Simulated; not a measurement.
# Sc3C2, a composed functional: a self-consistent calculation at fixed positions

Program: an electronic-structure code (development build), plane waves with its own PAW datasets. The system is an isolated atom, molecule or cluster in a periodic box.

## Input

Lengths are in Å, energies in eV and positions fractional. Keys for the starting density, mixing and convergence are left out.

```yaml
crystal:
  lattice:
    - [15.612864, 0.0, 0.0]
    - [0.0, 15.612864, 0.0]
    - [0.0, 0.0, 15.612864]
  atoms:
    - { symbol: Sc, position: [0.5, 0.5, 0.5] }
    - { symbol: C, position: [0.5, 0.5, 0.640997748] }
    - { symbol: Sc, position: [0.60488689, 0.39511311, 0.631404004] }
    - { symbol: Sc, position: [0.60488689, 0.60488689, 0.631404004] }
    - { symbol: C, position: [0.60488689, 0.39511311, 0.490406256] }
kpoints:
  mp_grid: { grid: [1, 1, 1], shift: [0.0, 0.0, 0.0] }
magnetization:
  spin_polarized: false
scf:
  occupations: { method: fermi_dirac, width: 0.0397 }
  lower_state_search: "off"
hamiltonian:
  pseudopotentials: { kind: paw }
  xc: { exchange: rpbe, correlation: pbe }
total_charge: -1
basis:
  ecutwfc: 420
```

## Result

- Free energy: -6916.9237 eV per cell, -1383.3847 eV per atom (its zero depends on the PAW datasets)
- Energy extrapolated to zero smearing: -6916.9167 eV per cell
- Valence electrons: 42
- k-points at the start of the run: 1
- Spin: not polarised

Electrons near each atom are the smooth valence density's integral over a sphere (radii in Å: Sc 1.40, C 1.06). The spheres may overlap, only waves up to 11 Å⁻¹ are summed, and the values aren't ionic charges.

| Atom | Electrons |
|---|---|
| Sc 1 | 9.56 |
| C 2 | 3.43 |
| Sc 3 | 9.55 |
| Sc 4 | 9.37 |
| C 5 | 3.30 |

Long-wave Fourier components of the smooth valence density, as its integral over the cell times exp(-iG·r), in electrons:

| h k l | d, Å | Re | Im |
|---|---|---|---|
| 0 0 1 | 15.613 | -32.2 | 18.7 |
| 0 1 0 | 15.613 | -35.3 | -2.59 |
| 1 0 0 | 15.613 | -35.3 | 15.9 |
| 0 1 1 | 11.040 | 27.1 | -12.6 |
| 0 1 -1 | 11.040 | 27.7 | 17.8 |
| 1 0 1 | 11.040 | 18.5 | -26.4 |
| 1 0 -1 | 11.040 | 36.4 | 3.73 |
| 1 1 0 | 11.040 | 31.7 | -10.2 |
| 1 -1 0 | 11.040 | 28.5 | -14.2 |
| 1 1 1 | 9.014 | -18.2 | 18.9 |
| 1 1 -1 | 9.014 | -32.4 | -5.44 |
| 1 -1 1 | 9.014 | -15.4 | 23.2 |
| 1 -1 -1 | 9.014 | -28.8 | -1.85 |
| 0 0 2 | 7.806 | 11.5 | -22.8 |

This state isn't known to be the ground state.
